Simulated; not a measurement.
# Bi2ZnLu, r2SCAN: a self-consistent calculation at fixed positions

Program: an electronic-structure code (development build), plane waves with its own PAW datasets. The cell is a known structure type with other elements put in, then strained and with its atoms displaced. It was generated, and needn't be a real material.

## Input

Lengths are in Å, energies in eV and positions fractional. Keys for the starting density, mixing and convergence are left out.

```yaml
crystal:
  lattice:
    - [-0.074573, 3.548155, 3.58221]
    - [3.672121, -0.056815, 3.564452]
    - [3.557967, 3.416243, 0.057339]
  atoms:
    - { symbol: Bi, position: [0.259702, 0.197818, 0.261705] }
    - { symbol: Bi, position: [0.701957, 0.7717, 0.761629] }
    - { symbol: Zn, position: [0.003822, 0.028019, 0.991777] }
    - { symbol: Lu, position: [0.443758, 0.495496, 0.547607] }
kpoints:
  mp_grid: { grid: [4, 4, 5], shift: [0.5, 0.0, 0.0] }
magnetization:
  spin_polarized: false
scf:
  occupations: { method: fermi_dirac }
  lower_state_search: "off"
hamiltonian:
  pseudopotentials: { kind: paw }
  xc: r2scan
basis:
  ecutwfc: 500
```

## Result

- Free energy: -42890.8211 eV per cell, -10722.7053 eV per atom (its zero depends on the PAW datasets)
- Energy extrapolated to zero smearing: -42890.7766 eV per cell
- Valence electrons: 67
- k-points at the start of the run: 40
- Spin: not polarised

Electrons near each atom are the smooth valence density's integral over a sphere (radii in Å: Bi 1.40, Zn 1.40, Lu 1.40). The spheres may overlap, only waves up to 11 Å⁻¹ are summed, and the values aren't ionic charges.

| Atom | Electrons |
|---|---|
| Bi 1 | 13.06 |
| Bi 2 | 13.06 |
| Zn 3 | 11.14 |
| Lu 4 | 23.01 |

Long-wave Fourier components of the smooth valence density, as its integral over the cell times exp(-iG·r), in electrons:

| h k l | d, Å | Re | Im |
|---|---|---|---|
| 1 0 0 | 4.205 | -12.9 | -7.69 |
| 0 1 0 | 4.175 | -5.58 | -1.81 |
| 1 1 1 | 4.091 | -11.3 | -3.23 |
| 0 0 1 | 4.003 | -9.25 | 6.36 |
| 0 1 1 | 3.648 | 8.93 | -6.70 |
| 1 1 0 | 3.544 | 8.17 | 1.17 |
| 1 0 1 | 3.506 | 9.58 | 0.41 |
| 1 -1 0 | 2.598 | 34.7 | 6.49 |
| 1 2 1 | 2.557 | 34.7 | 2.19 |
| 1 0 -1 | 2.527 | 32.2 | 11.2 |
| 2 1 1 | 2.520 | 33.7 | 8.48 |
| 0 1 -1 | 2.466 | 33.3 | 5.14 |
| 1 1 2 | 2.464 | 34.4 | -3.12 |
| 0 2 1 | 2.222 | -11.4 | 0.72 |

This state isn't known to be the ground state.
